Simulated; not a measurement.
# Co2Sb2Se2, PBE: a self-consistent calculation at fixed positions

Program: an electronic-structure code (development build), plane waves with its own PAW datasets. The cell is a known structure type with other elements put in, then strained and with its atoms displaced. It was generated, and needn't be a real material.

## Input

Lengths are in Å, energies in eV and positions fractional. Keys for the starting density, mixing and convergence are left out.

```yaml
crystal:
  lattice:
    - [5.043727, 0.038632, 0.077643]
    - [0.046393, 6.096905, -0.053662]
    - [0.057488, -0.033085, 3.597464]
  atoms:
    - { symbol: Co, position: [0.298064, 0.99755, 0.050753] }
    - { symbol: Co, position: [0.728086, 0.553921, 0.51797] }
    - { symbol: Sb, position: [0.003562, 0.332256, 0.981369] }
    - { symbol: Sb, position: [0.957159, 0.835385, 0.540081] }
    - { symbol: Se, position: [0.378339, 0.623383, 0.034651] }
    - { symbol: Se, position: [0.538779, 0.122833, 0.553473] }
kpoints:
  mp_grid: { grid: [4, 3, 5], shift: [0.5, 0.5, 0.5] }
magnetization:
  spin_polarized: false
scf:
  occupations: { method: fermi_dirac }
  lower_state_search: "off"
hamiltonian:
  pseudopotentials: { kind: paw }
  xc: pbe
basis:
  ecutwfc: 420
```

## Result

- Free energy: -34158.9100 eV per cell, -5693.1517 eV per atom (its zero depends on the PAW datasets)
- Energy extrapolated to zero smearing: -34158.8492 eV per cell
- Valence electrons: 96
- k-points at the start of the run: 30
- Spin: not polarised

Electrons near each atom are the smooth valence density's integral over a sphere (radii in Å: Co 1.39, Sb 1.40, Se 1.40). The spheres may overlap, only waves up to 11 Å⁻¹ are summed, and the values aren't ionic charges.

| Atom | Electrons |
|---|---|
| Co 1 | 17.09 |
| Co 2 | 17.11 |
| Sb 3 | 13.15 |
| Sb 4 | 13.44 |
| Se 5 | 15.17 |
| Se 6 | 15.15 |

Long-wave Fourier components of the smooth valence density, as its integral over the cell times exp(-iG·r), in electrons:

| h k l | d, Å | Re | Im |
|---|---|---|---|
| 0 1 0 | 6.096 | 1.13 | 5.39 |
| 1 0 0 | 5.041 | -6.10 | -2.67 |
| 1 1 0 | 3.915 | -3.67 | -15.8 |
| 1 -1 0 | 3.855 | -5.66 | -17.8 |
| 0 0 1 | 3.596 | -0.02 | 2.29 |
| 0 1 -1 | 3.122 | -2.73 | -4.22 |
| 0 1 1 | 3.072 | 2.84 | -5.02 |
| 0 2 0 | 3.048 | 14.3 | -14.0 |
| 1 0 1 | 2.972 | -7.30 | -33.7 |
| 1 0 -1 | 2.885 | 8.95 | -37.7 |
| 1 -1 1 | 2.678 | -7.69 | 26.5 |
| 1 1 1 | 2.665 | 1.72 | -24.7 |
| 1 1 -1 | 2.632 | 14.0 | -18.3 |
| 1 2 0 | 2.627 | -11.2 | 27.8 |

This state isn't known to be the ground state.
